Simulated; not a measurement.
# MnCl2, B3LYP5: a self-consistent calculation at fixed positions

Program: an electronic-structure code (development build), plane waves with its own PAW datasets. The system is an isolated atom, molecule or cluster in a periodic box.

## Input

Lengths are in Å, energies in eV and positions fractional. Keys for the starting density, mixing and convergence are left out.

```yaml
crystal:
  lattice:
    - [11.787564, 0.0, 0.0]
    - [0.0, 13.699765, 0.0]
    - [0.0, 0.0, 13.112237]
  atoms:
    - { symbol: Mn, position: [0.458510461, 0.460269694, 0.555100594], spin: 4.5 }
    - { symbol: Cl, position: [0.541489539, 0.605488034, 0.587810874] }
    - { symbol: Cl, position: [0.541470862, 0.394511966, 0.412189126] }
kpoints:
  mp_grid: { grid: [1, 1, 1], shift: [0, 0, 0] }
magnetization:
  spin_polarized: true
scf:
  occupations: { method: fermi_dirac }
hamiltonian:
  pseudopotentials: { kind: paw }
  xc: b3lyp5
basis:
  ecutwfc: 420
```

## Result

- Free energy: -6070.7352 eV per cell, -2023.5784 eV per atom (its zero depends on the PAW datasets)
- Valence electrons: 29
- k-points at the start of the run: 1
- Spin: collinear
- Total spin moment of the cell: about 5.0 μB

Electrons near each atom are the smooth valence density's integral over a sphere (radii in Å: Mn 1.40, Cl 1.28). The spheres may overlap, only waves up to 11 Å⁻¹ are summed, and the values aren't ionic charges. The spin moments are the program's own, from other spheres that don't overlap.

| Atom | Electrons | Spin moment, μB |
|---|---|---|
| Mn 1 | 13.84 | 4.20 |
| Cl 2 | 6.19 | 0.06 |
| Cl 3 | 6.18 | 0.05 |

Long-wave Fourier components of the smooth valence density, as its integral over the cell times exp(-iG·r), in electrons:

| h k l | d, Å | Re | Im |
|---|---|---|---|
| 0 1 0 | 13.700 | -24.8 | -3.43 |
| 0 0 1 | 13.112 | -25.2 | 4.70 |
| 1 0 0 | 11.788 | -27.0 | 0.06 |
| 0 1 1 | 9.473 | 18.4 | -1.29 |
| 0 1 -1 | 9.473 | 25.0 | 7.69 |
| 1 1 0 | 8.935 | 22.3 | 3.86 |
| 1 -1 0 | 8.935 | 23.9 | -2.63 |
| 1 0 1 | 8.766 | 24.7 | -4.13 |
| 1 0 -1 | 8.766 | 22.4 | 4.76 |
| 1 1 1 | 7.384 | -17.6 | -0.94 |
| 1 1 -1 | 7.384 | -21.4 | -6.81 |
| 1 -1 1 | 7.384 | -25.1 | 7.73 |
| 1 -1 -1 | 7.384 | -17.0 | -3.39 |
| 0 2 0 | 6.850 | 14.8 | 6.25 |

This state isn't known to be the ground state.
